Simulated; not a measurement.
# SrZrO3, a composed functional: a self-consistent calculation at fixed positions

Program: an electronic-structure code (development build), plane waves with its own PAW datasets. The cell is strained, with displaced atoms. It was generated, and needn't be a real material.

## Input

Lengths are in Å, energies in eV and positions fractional. Keys for the starting density, mixing and convergence are left out.

```yaml
crystal:
  lattice:
    - [4.087807, 0.002731, 0.001596]
    - [0.002731, 4.075338, 0.005613]
    - [0.001596, 0.005613, 4.0877]
  atoms:
    - { symbol: Sr, position: [0.017072, 0.955169, 0.011093] }
    - { symbol: Zr, position: [0.489231, 0.507725, 0.508725] }
    - { symbol: O, position: [0.477429, 0.49118, 0.046881] }
    - { symbol: O, position: [0.009608, 0.503629, 0.507756] }
    - { symbol: O, position: [0.48625, 0.990359, 0.514314] }
kpoints:
  mp_grid: { grid: [3, 3, 3], shift: [0, 0, 0] }
magnetization:
  spin_polarized: false
scf:
  occupations: { method: fermi_dirac }
hamiltonian:
  pseudopotentials: { kind: paw }
  xc:
    exchange: pbe
    correlation: pbe
    exx: { coeff: 0.338, omega: 0.161 }
basis:
  ecutwfc: 420
```

## Result

The hybrid ran on the mesh above. Its free energy and density were then corrected to a 5×5×5 mesh, by adding the change that a PBE run showed between the two meshes.

- Free energy: -9445.0109 eV per cell, -1889.0022 eV per atom (its zero depends on the PAW datasets)
- Valence electrons: 40
- k-points at the start of the run: 14
- Spin: not polarised

Electrons near each atom are the smooth valence density's integral over a sphere (radii in Å: Sr 1.40, Zr 1.40, O 0.95). The spheres may overlap, only waves up to 11 Å⁻¹ are summed, and the values aren't ionic charges.

| Atom | Electrons |
|---|---|
| Sr 1 | 7.97 |
| Zr 2 | 10.88 |
| O 3 | 5.86 |
| O 4 | 5.83 |
| O 5 | 5.84 |

Long-wave Fourier components of the smooth valence density, as the integral over the cell of the density times exp(-iG·r), in electrons:

| h k l | d, Å | Re | Im |
|---|---|---|---|
| 1 0 0 | 4.088 | -6.81 | -2.75 |
| 0 0 1 | 4.088 | -7.08 | -0.83 |
| 0 1 0 | 4.075 | -7.08 | 2.28 |
| 1 0 1 | 2.892 | 5.54 | 0.47 |
| 0 1 1 | 2.890 | 5.51 | 1.24 |
| 1 0 -1 | 2.889 | 5.83 | -0.55 |
| 1 1 0 | 2.888 | 5.43 | 1.47 |
| 1 -1 0 | 2.884 | 5.13 | -0.58 |
| 0 1 -1 | 2.882 | 5.56 | -0.57 |
| 1 1 1 | 2.361 | 10.2 | -0.16 |
| 1 -1 -1 | 2.358 | 9.90 | 0.13 |
| 1 1 -1 | 2.356 | 9.65 | 3.02 |
| 1 -1 1 | 2.355 | 9.85 | -3.06 |
| 2 0 0 | 2.044 | 15.0 | 0.97 |

This state isn't known to be the ground state.
